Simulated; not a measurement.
# Ag4Sm4, r2SCAN: a self-consistent calculation at fixed positions

Program: an electronic-structure code (development build), plane waves with its own PAW datasets. The cell is a known structure type with other elements put in, at an estimated volume. It was generated, and needn't be a real material.

## Input

Lengths are in Å, energies in eV and positions fractional. Keys for the starting density, mixing and convergence are left out.

```yaml
crystal:
  lattice:
    - [7.99593429, 0.0, 0.0]
    - [0.0, 4.91976396, 0.0]
    - [0.0, 0.0, 6.3535547]
  atoms:
    - { symbol: Ag, position: [0.041, 0.25, 0.603] }
    - { symbol: Ag, position: [0.459, 0.75, 0.103] }
    - { symbol: Ag, position: [0.541, 0.25, 0.897] }
    - { symbol: Ag, position: [0.959, 0.75, 0.397] }
    - { symbol: Sm, position: [0.167, 0.25, 0.147], spin: 5.0 }
    - { symbol: Sm, position: [0.333, 0.75, 0.647], spin: 5.0 }
    - { symbol: Sm, position: [0.667, 0.25, 0.353], spin: 5.0 }
    - { symbol: Sm, position: [0.833, 0.75, 0.853], spin: 5.0 }
kpoints:
  mp_grid: { grid: [3, 4, 3], shift: [0.5, 0.5, 0.5] }
magnetization:
  spin_polarized: true
scf:
  occupations: { method: fermi_dirac, width: 0.0921 }
hamiltonian:
  pseudopotentials: { kind: paw }
  xc: r2scan
basis:
  ecutwfc: 500
```

## Result

- Free energy: -63450.6843 eV per cell, -7931.3355 eV per atom (its zero depends on the PAW datasets)
- Energy extrapolated to zero smearing: -63450.5054 eV per cell
- Valence electrons: 140
- k-points at the start of the run: 18 (the crystal's symmetry wasn't imposed)
- Spin: collinear
- Total spin moment of the cell: about 25.4 μB

Electrons near each atom are the smooth valence density's integral over a sphere (radii in Å: Ag 1.40, Sm 1.40). The spheres may overlap, only waves up to 11 Å⁻¹ are summed, and the values aren't ionic charges. The spin moments are the program's own, from other spheres that don't overlap.

| Atom | Electrons | Spin moment, μB |
|---|---|---|
| Ag 1 | 18.09 | 0.02 |
| Ag 2 | 18.09 | 0.02 |
| Ag 3 | 18.09 | 0.02 |
| Ag 4 | 18.09 | 0.02 |
| Sm 5 | 13.66 | 5.80 |
| Sm 6 | 13.66 | 5.80 |
| Sm 7 | 13.66 | 5.80 |
| Sm 8 | 13.66 | 5.80 |

Long-wave Fourier components of the smooth valence density, as its integral over the cell times exp(-iG·r), in electrons:

| h k l | d, Å | Re | Im |
|---|---|---|---|
| 1 0 1 | 4.974 | -35.4 | 0.00 |
| 1 0 -1 | 4.974 | -35.4 | 0.00 |
| 2 0 0 | 3.998 | 30.1 | 0.00 |
| 0 1 1 | 3.890 | 1.52 | -0.01 |
| 0 1 -1 | 3.890 | -1.52 | 0.01 |
| 1 1 1 | 3.498 | -9.38 | 0.01 |
| 1 1 -1 | 3.498 | -9.38 | 0.01 |
| 1 -1 1 | 3.498 | 9.38 | 0.01 |
| 1 -1 -1 | 3.498 | 9.38 | 0.01 |
| 2 0 1 | 3.384 | -10.4 | 0.00 |
| 2 0 -1 | 3.384 | 10.4 | 0.00 |
| 0 0 2 | 3.177 | 4.20 | 0.00 |
| 2 1 0 | 3.103 | -56.6 | 0.01 |
| 2 -1 0 | 3.103 | 56.6 | 0.01 |

This state isn't known to be the ground state. An open f shell has many self-consistent states, and a run often ends in a higher one.
